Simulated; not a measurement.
# Au4Br4, a composed functional: a self-consistent calculation at fixed positions

Program: an electronic-structure code (development build), plane waves with its own PAW datasets. The cell matches entry 1510609 of the Crystallography Open Database, at 1.002 times its volume per atom.

## Input

Lengths are in Å, energies in eV and positions fractional. Keys for the starting density, mixing and convergence are left out.

```yaml
crystal:
  lattice:
    - [-3.47225901, 3.47225901, 4.62901157]
    - [3.47225901, -3.47225901, 4.62901157]
    - [3.47225901, 3.47225901, -4.62901157]
  atoms:
    - { symbol: Au, position: [0.0, 0.0, 0.0] }
    - { symbol: Au, position: [0.0, 0.5, 0.0] }
    - { symbol: Au, position: [0.5, 0.0, 0.5] }
    - { symbol: Au, position: [0.0, 0.0, 0.5] }
    - { symbol: Br, position: [0.43, 0.18, 0.25] }
    - { symbol: Br, position: [0.18, 0.43, 0.75] }
    - { symbol: Br, position: [0.57, 0.82, 0.75] }
    - { symbol: Br, position: [0.82, 0.57, 0.25] }
kpoints:
  mp_grid: { grid: [3, 3, 4], shift: [0.5, 0.5, 0.0] }
magnetization:
  spin_polarized: false
scf:
  occupations: { method: fermi_dirac }
  lower_state_search: "off"
hamiltonian:
  pseudopotentials: { kind: paw }
  xc: { exchange: { pbe: 0.22, rpbe: 0.78 }, correlation: lda }
basis:
  ecutwfc: 420
```

## Result

- Free energy: -64326.1193 eV per cell, -8040.7649 eV per atom (its zero depends on the PAW datasets)
- Energy extrapolated to zero smearing: -64326.1193 eV per cell
- Valence electrons: 104
- k-points at the start of the run: 14
- Spin: not polarised

Electrons near each atom are the smooth valence density's integral over a sphere (radii in Å: Au 1.40, Br 1.40). The spheres may overlap, only waves up to 11 Å⁻¹ are summed, and the values aren't ionic charges.

| Atom | Electrons |
|---|---|
| Au 1 | 17.88 |
| Au 2 | 17.88 |
| Au 3 | 17.88 |
| Au 4 | 17.88 |
| Br 5 | 6.26 |
| Br 6 | 6.26 |
| Br 7 | 6.26 |
| Br 8 | 6.26 |

Long-wave Fourier components of the smooth valence density, as its integral over the cell times exp(-iG·r), in electrons:

| h k l | d, Å | Re | Im |
|---|---|---|---|
| 0 1 0 | 5.555 | 27.4 | 0.00 |
| 0 1 -1 | 5.555 | -27.4 | 0.00 |
| 1 0 0 | 5.555 | 27.4 | 0.00 |
| 1 0 -1 | 5.555 | 27.4 | 0.00 |
| 1 -1 1 | 3.472 | -14.1 | 0.00 |
| 1 -1 -1 | 3.472 | 14.1 | 0.00 |
| 0 2 -1 | 3.368 | 10.5 | 0.00 |
| 1 1 0 | 3.368 | -10.5 | 0.00 |
| 1 1 -2 | 3.368 | 10.5 | 0.00 |
| 2 0 -1 | 3.368 | -10.5 | 0.00 |
| 0 1 1 | 2.944 | -25.6 | 0.00 |
| 0 1 -2 | 2.944 | 25.6 | 0.00 |
| 1 0 1 | 2.944 | 25.6 | 0.00 |
| 1 0 -2 | 2.944 | 25.6 | 0.00 |

This state isn't known to be the ground state.
